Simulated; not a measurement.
# ScO2Cu, PBE: a self-consistent calculation at fixed positions

Program: an electronic-structure code (development build), plane waves with its own PAW datasets. The cell is strained, with displaced atoms. It was generated, and needn't be a real material.

## Input

Lengths are in Å, energies in eV and positions fractional. Keys for the starting density, mixing and convergence are left out.

```yaml
crystal:
  lattice:
    - [1.621421, 2.812695, -0.004422]
    - [-1.628048, 2.816521, 0.002666]
    - [-1.638397, 0.938316, 5.766369]
  atoms:
    - { symbol: Sc, position: [0.530511, 0.9525, 0.517692] }
    - { symbol: O, position: [0.100975, 0.785805, 0.320449] }
    - { symbol: O, position: [0.904275, 0.210837, 0.688419] }
    - { symbol: Cu, position: [0.018708, 0.988799, 0.005219], spin: 1, spin_axis: [1.0, 0.0, 0.0] }
kpoints:
  mp_grid: { grid: [6, 7, 3], shift: [0.0, 0.0, 0.5] }
magnetization:
  noncollinear: true
  spin_orbit: false
  spin_spiral: { q: [0.142857, 0.0, 0.0] }
scf:
  occupations: { method: fermi_dirac }
hamiltonian:
  pseudopotentials: { kind: paw }
  xc: pbe
basis:
  ecutwfc: 420
```

## Result

- Free energy: -9900.2799 eV per cell, -2475.0700 eV per atom (its zero depends on the PAW datasets)
- Energy extrapolated to zero smearing: -9900.2799 eV per cell
- Valence electrons: 42
- k-points at the start of the run: 64
- Spin: spinor wavefunctions, with every site's spin moment under 0.01 μB

Electrons near each atom are the smooth valence density's integral over a sphere (radii in Å: Sc 1.40, O 0.95, Cu 1.40). The spheres may overlap, only waves up to 11 Å⁻¹ are summed, and the values aren't ionic charges.

| Atom | Electrons |
|---|---|
| Sc 1 | 9.88 |
| O 2 | 5.73 |
| O 3 | 5.77 |
| Cu 4 | 19.04 |

Long-wave Fourier components of the smooth valence density, as its integral over the cell times exp(-iG·r), in electrons:

| h k l | d, Å | Re | Im |
|---|---|---|---|
| 0 0 1 | 5.763 | 3.93 | 0.53 |
| 0 0 2 | 2.881 | 14.4 | -1.95 |
| 0 1 1 | 2.782 | 15.0 | -0.69 |
| 1 1 0 | 2.778 | 14.6 | -1.34 |
| 1 0 0 | 2.773 | 15.1 | -0.62 |
| 1 0 -1 | 2.677 | 21.0 | -1.61 |
| 1 1 1 | 2.676 | 21.8 | -1.19 |
| 0 1 0 | 2.676 | 21.0 | 2.64 |
| 0 1 2 | 2.364 | 11.3 | 0.76 |
| 1 1 -1 | 2.359 | 11.0 | 0.75 |
| 1 0 1 | 2.352 | 11.1 | -3.12 |
| 1 0 -2 | 2.186 | 0.91 | -1.06 |
| 1 1 2 | 2.182 | 0.76 | -0.41 |
| 0 1 -1 | 2.180 | 1.20 | -0.82 |

This state isn't known to be the ground state.
